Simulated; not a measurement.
# Pd2Se8Cu2, PBE: a self-consistent calculation at fixed positions

Program: an electronic-structure code (development build), plane waves with its own PAW datasets. The cell is a known structure type with other elements put in, then strained and with its atoms displaced. It was generated, and needn't be a real material.

## Input

Lengths are in Å, energies in eV and positions fractional. Keys for the starting density, mixing and convergence are left out.

```yaml
crystal:
  lattice:
    - [4.086863, 0.099873, -0.0462]
    - [0.172244, 7.374382, -0.090963]
    - [-0.531767, -0.109641, 8.469811]
  atoms:
    - { symbol: Pd, position: [0.49773, 0.996591, 0.996972] }
    - { symbol: Pd, position: [0.486627, 0.503773, 0.000983] }
    - { symbol: Se, position: [0.07221, 0.244199, 0.641782] }
    - { symbol: Se, position: [0.92986, 0.746425, 0.363109] }
    - { symbol: Se, position: [0.414597, 0.997202, 0.695653] }
    - { symbol: Se, position: [0.579121, 0.497642, 0.304751] }
    - { symbol: Se, position: [0.588641, 0.997669, 0.307046] }
    - { symbol: Se, position: [0.403275, 0.502615, 0.697938] }
    - { symbol: Cu, position: [0.974177, 0.251322, 0.341916] }
    - { symbol: Cu, position: [0.030256, 0.746842, 0.659233] }
    - { symbol: Se, position: [0.151653, 0.248636, 0.065879] }
    - { symbol: Se, position: [0.853015, 0.745303, 0.935192] }
kpoints:
  mp_grid: { grid: [5, 3, 2], shift: [0.5, 0.0, 0.5] }
magnetization:
  spin_polarized: false
scf:
  occupations: { method: fermi_dirac }
  lower_state_search: "off"
hamiltonian:
  pseudopotentials: { kind: paw }
  xc: pbe
basis:
  ecutwfc: 420
```

## Result

- Free energy: -70949.5960 eV per cell, -5912.4663 eV per atom (its zero depends on the PAW datasets)
- Energy extrapolated to zero smearing: -70949.4640 eV per cell
- Valence electrons: 202
- k-points at the start of the run: 15
- Spin: not polarised

Electrons near each atom are the smooth valence density's integral over a sphere (radii in Å: Pd 1.40, Se 1.40, Cu 1.40). The spheres may overlap, only waves up to 11 Å⁻¹ are summed, and the values aren't ionic charges.

| Atom | Electrons |
|---|---|
| Pd 1 | 17.37 |
| Pd 2 | 17.28 |
| Se 3 | 15.06 |
| Se 4 | 15.06 |
| Se 5 | 15.06 |
| Se 6 | 14.99 |
| Se 7 | 15.02 |
| Se 8 | 15.01 |
| Cu 9 | 18.50 |
| Cu 10 | 18.57 |
| Se 11 | 15.06 |
| Se 12 | 15.06 |

Long-wave Fourier components of the smooth valence density, as its integral over the cell times exp(-iG·r), in electrons:

| h k l | d, Å | Re | Im |
|---|---|---|---|
| 0 0 1 | 8.461 | 2.20 | 0.66 |
| 0 1 0 | 7.367 | -0.61 | 1.24 |
| 0 1 -1 | 5.621 | 18.9 | -0.29 |
| 0 1 1 | 5.493 | -19.8 | 0.99 |
| 0 0 2 | 4.231 | -11.8 | 1.16 |
| 1 0 0 | 4.073 | -1.35 | -3.15 |
| 1 0 -1 | 3.779 | -59.5 | -1.69 |
| 0 1 -2 | 3.706 | 13.0 | 1.12 |
| 0 2 0 | 3.683 | -4.80 | -2.03 |
| 1 1 0 | 3.636 | -24.5 | 0.97 |
| 0 1 2 | 3.632 | -12.0 | 0.71 |
| 1 0 1 | 3.569 | -1.54 | -0.68 |
| 1 -1 0 | 3.497 | 22.8 | 2.23 |
| 1 1 -1 | 3.438 | 0.97 | 0.29 |

This state isn't known to be the ground state.
